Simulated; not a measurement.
# Ge2CLi4, r2SCAN: a self-consistent calculation at fixed positions

Program: an electronic-structure code (development build), plane waves with its own PAW datasets. The cell is a known structure type with other elements put in, at an estimated volume. It was generated, and needn't be a real material.

## Input

Lengths are in Å, energies in eV and positions fractional. Keys for the starting density, mixing and convergence are left out.

```yaml
crystal:
  lattice:
    - [4.470877, 0.0, 0.0]
    - [-2.235439, 3.8719, 0.0]
    - [-2.235439, 1.290633, 6.121051]
  atoms:
    - { symbol: Ge, position: [0.40695, 0.59305, 0.22085] }
    - { symbol: Ge, position: [0.26645, 0.73355, 0.79935] }
    - { symbol: C, position: [0.1244, 0.8756, 0.3732] }
    - { symbol: Li, position: [0.836, 0.164, 0.508] }
    - { symbol: Li, position: [0.7006, 0.2994, 0.1018] }
    - { symbol: Li, position: [0.9967, 0.0033, 0.9901] }
    - { symbol: Li, position: [0.541, 0.459, 0.623] }
kpoints:
  mp_grid: { grid: [5, 5, 3], shift: [0.0, 0.0, 0.0] }
magnetization:
  spin_polarized: false
scf:
  occupations: { method: gaussian, width: 0.0372 }
  lower_state_search: "off"
hamiltonian:
  pseudopotentials: { kind: paw }
  xc: r2scan
basis:
  ecutwfc: 500
```

## Result

- Free energy: -9675.3136 eV per cell, -1382.1877 eV per atom (its zero depends on the PAW datasets)
- Energy extrapolated to zero smearing: -9675.3120 eV per cell
- Valence electrons: 44
- k-points at the start of the run: 24
- Spin: not polarised

Electrons near each atom are the smooth valence density's integral over a sphere (radii in Å: Ge 1.40, C 1.06, Li 1.40). The spheres may overlap, only waves up to 11 Å⁻¹ are summed, and the values aren't ionic charges.

| Atom | Electrons |
|---|---|
| Ge 1 | 12.83 |
| Ge 2 | 12.85 |
| C 3 | 3.18 |
| Li 4 | 2.58 |
| Li 5 | 2.72 |
| Li 6 | 2.75 |
| Li 7 | 2.70 |

Long-wave Fourier components of the smooth valence density, as its integral over the cell times exp(-iG·r), in electrons:

| h k l | d, Å | Re | Im |
|---|---|---|---|
| 0 0 1 | 6.121 | 3.93 | -2.28 |
| 1 0 0 | 3.789 | -7.64 | -14.6 |
| 1 -1 -1 | 3.789 | -7.65 | 14.6 |
| 0 1 0 | 3.789 | -7.64 | 14.6 |
| 1 0 -1 | 3.568 | -4.98 | -8.86 |
| 1 -1 0 | 3.568 | -4.97 | 8.86 |
| 0 1 1 | 3.568 | -4.98 | 8.86 |
| 0 0 2 | 3.061 | -13.0 | 1.06 |
| 0 1 -1 | 2.960 | 2.22 | -1.79 |
| 1 0 1 | 2.960 | 2.22 | 1.79 |
| 1 -1 -2 | 2.960 | 2.21 | -1.79 |
| 0 1 2 | 2.665 | 3.18 | -8.09 |
| 1 0 -2 | 2.665 | 3.18 | 8.09 |
| 1 -1 1 | 2.665 | 3.19 | -8.08 |

This state isn't known to be the ground state.
